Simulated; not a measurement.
# Hg2Si2Sr, PBE: a self-consistent calculation at fixed positions

Program: an electronic-structure code (development build), plane waves with its own PAW datasets. The cell is a known structure type with other elements put in, at an estimated volume. It was generated, and needn't be a real material.

## Input

Lengths are in Å, energies in eV and positions fractional. Keys for the starting density, mixing and convergence are left out.

```yaml
crystal:
  lattice:
    - [0.0, 4.566185, 0.0]
    - [4.566185, 0.0, 0.0]
    - [2.283093, 2.283093, -5.435935]
  atoms:
    - { symbol: Hg, position: [0.75, 0.25, 0.5] }
    - { symbol: Hg, position: [0.25, 0.75, 0.5] }
    - { symbol: Si, position: [0.379, 0.379, 0.242] }
    - { symbol: Si, position: [0.621, 0.621, 0.758] }
    - { symbol: Sr, position: [0.0, 0.0, 0.0] }
kpoints:
  mp_grid: { grid: [4, 4, 4], shift: [0.0, 0.0, 0.5] }
magnetization:
  spin_polarized: false
scf:
  occupations: { method: fermi_dirac }
  lower_state_search: "off"
hamiltonian:
  pseudopotentials: { kind: paw }
  xc: pbe
basis:
  ecutwfc: 420
```

## Result

- Free energy: -32443.2606 eV per cell, -6488.6521 eV per atom (its zero depends on the PAW datasets)
- Energy extrapolated to zero smearing: -32443.2320 eV per cell
- Valence electrons: 58
- k-points at the start of the run: 11
- Spin: not polarised

Electrons near each atom are the smooth valence density's integral over a sphere (radii in Å: Hg 1.40, Si 1.40, Sr 1.40). The spheres may overlap, only waves up to 11 Å⁻¹ are summed, and the values aren't ionic charges.

| Atom | Electrons |
|---|---|
| Hg 1 | 18.75 |
| Hg 2 | 18.75 |
| Si 3 | 3.23 |
| Si 4 | 3.23 |
| Sr 5 | 8.01 |

Long-wave Fourier components of the smooth valence density, as its integral over the cell times exp(-iG·r), in electrons:

| h k l | d, Å | Re | Im |
|---|---|---|---|
| 0 0 1 | 5.436 | -26.4 | 0.00 |
| 0 1 0 | 4.210 | 3.27 | 0.00 |
| 0 1 1 | 4.210 | 3.27 | 0.00 |
| 1 0 0 | 4.210 | 3.27 | 0.00 |
| 1 0 1 | 4.210 | 3.27 | 0.00 |
| 1 1 1 | 3.229 | -19.0 | 0.00 |
| 1 -1 0 | 3.229 | -19.0 | 0.00 |
| 0 1 2 | 2.839 | 5.44 | 0.00 |
| 0 1 -1 | 2.839 | 5.44 | 0.00 |
| 1 0 2 | 2.839 | 5.44 | 0.00 |
| 1 0 -1 | 2.839 | 5.44 | 0.00 |
| 1 1 0 | 2.776 | 27.5 | 0.00 |
| 1 1 2 | 2.776 | 27.5 | 0.00 |
| 1 -1 1 | 2.776 | 27.5 | 0.00 |

This state isn't known to be the ground state.
